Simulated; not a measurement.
# F12CdPt2Co, a composed functional +U: a self-consistent calculation at fixed positions

Program: an electronic-structure code (development build), plane waves with its own PAW datasets. The cell is a stack of two films. It was generated, and needn't be a real material.

## Input

Lengths are in Å, energies in eV and positions fractional. Keys for the starting density, mixing and convergence are left out.

```yaml
crystal:
  lattice:
    - [4.901874, 0.010667, -0.046419]
    - [-2.441002, 4.557684, 0.025474]
    - [-0.089786, 0.004703, 9.499033]
  atoms:
    - { symbol: F, position: [0.620025, 0.603212, 0.302155] }
    - { symbol: F, position: [0.134257, 0.652219, 0.446365] }
    - { symbol: F, position: [0.028072, 0.521374, 0.13778] }
    - { symbol: F, position: [0.401511, 0.936572, 0.225793] }
    - { symbol: F, position: [0.909507, 0.887801, 0.096384] }
    - { symbol: F, position: [0.961432, 0.019539, 0.382704] }
    - { symbol: Cd, position: [0.670383, 0.102832, 0.03619] }
    - { symbol: Pt, position: [0.032627, 0.781699, 0.277135] }
    - { symbol: Pt, position: [0.292059, 0.226197, 0.783921] }
    - { symbol: Co, position: [0.918534, 0.521366, 0.559069] }
    - { symbol: F, position: [0.633329, 0.222185, 0.695971] }
    - { symbol: F, position: [0.227197, 0.494098, 0.680253] }
    - { symbol: F, position: [0.95086, 0.863413, 0.680446] }
    - { symbol: F, position: [0.921442, 0.166655, 0.893626] }
    - { symbol: F, position: [0.337615, 0.948896, 0.882676] }
    - { symbol: F, position: [0.531252, 0.503743, 0.87792] }
kpoints:
  mp_grid: { grid: [4, 4, 2], shift: [0.5, 0.0, 0.5] }
magnetization:
  spin_polarized: true
scf:
  occupations: { method: methfessel_paxton, width: 0.1821 }
hamiltonian:
  pseudopotentials: { kind: paw }
  xc: { exchange: { b88: 0.64, pbe: 0.36 }, correlation: pbe }
  hubbard:
    projectors: all-electron-ortho-atomic
    sites: [{ species: Co, l: d, u_eff: 3.73 }]
basis:
  ecutwfc: 420
```

## Result

- Free energy: -48184.8098 eV per cell, -3011.5506 eV per atom (its zero depends on the PAW datasets)
- Energy extrapolated to zero smearing: -48184.8098 eV per cell
- Valence electrons: 157
- k-points at the start of the run: 16
- Spin: collinear
- Total spin moment of the cell: about 3.0 μB

Electrons near each atom are the smooth valence density's integral over a sphere (radii in Å: F 0.96, Cd 1.40, Pt 1.40, Co 1.39). The spheres may overlap, only waves up to 11 Å⁻¹ are summed, and the values aren't ionic charges. The spin moments are the program's own, from other spheres that don't overlap.

| Atom | Electrons | Spin moment, μB |
|---|---|---|
| F 1 | 6.82 | 0.00 |
| F 2 | 7.24 | 0.10 |
| F 3 | 6.78 | 0.00 |
| F 4 | 7.01 | 0.00 |
| F 5 | 6.76 | 0.00 |
| F 6 | 6.86 | 0.00 |
| Cd 7 | 19.39 | 0.00 |
| Pt 8 | 19.14 | 0.01 |
| Pt 9 | 18.86 | 0.01 |
| Co 10 | 18.50 | 1.98 |
| F 11 | 6.76 | 0.01 |
| F 12 | 6.84 | 0.04 |
| F 13 | 6.71 | 0.05 |
| F 14 | 6.88 | 0.00 |
| F 15 | 6.86 | 0.01 |
| F 16 | 7.04 | 0.00 |

Eigenvalues of the Hubbard occupation matrices (spin up; spin down):

- Co 10 3d: 0.94 0.98 0.99 0.99 1.00; 0.07 0.12 0.20 0.97 0.99

Long-wave Fourier components of the smooth valence density, as its integral over the cell times exp(-iG·r), in electrons:

| h k l | d, Å | Re | Im |
|---|---|---|---|
| 0 0 1 | 9.498 | 8.71 | 4.65 |
| 0 0 2 | 4.749 | -15.9 | -1.44 |
| 0 1 0 | 4.563 | 7.32 | 2.66 |
| 1 0 0 | 4.326 | 25.2 | 4.29 |
| 1 -1 0 | 4.310 | -12.8 | -21.1 |
| 0 1 1 | 4.115 | 65.1 | -29.3 |
| 0 1 -1 | 4.111 | -6.98 | -9.95 |
| 1 0 -1 | 3.961 | -36.2 | 21.6 |
| 1 -1 -1 | 3.950 | 3.39 | 3.86 |
| 1 0 1 | 3.913 | -12.9 | -6.34 |
| 1 -1 1 | 3.900 | -4.78 | 25.0 |
| 0 1 2 | 3.292 | -0.97 | 3.24 |
| 0 1 -2 | 3.288 | -3.86 | -15.3 |
| 1 0 -2 | 3.224 | -9.30 | 36.7 |

This state isn't known to be the ground state.
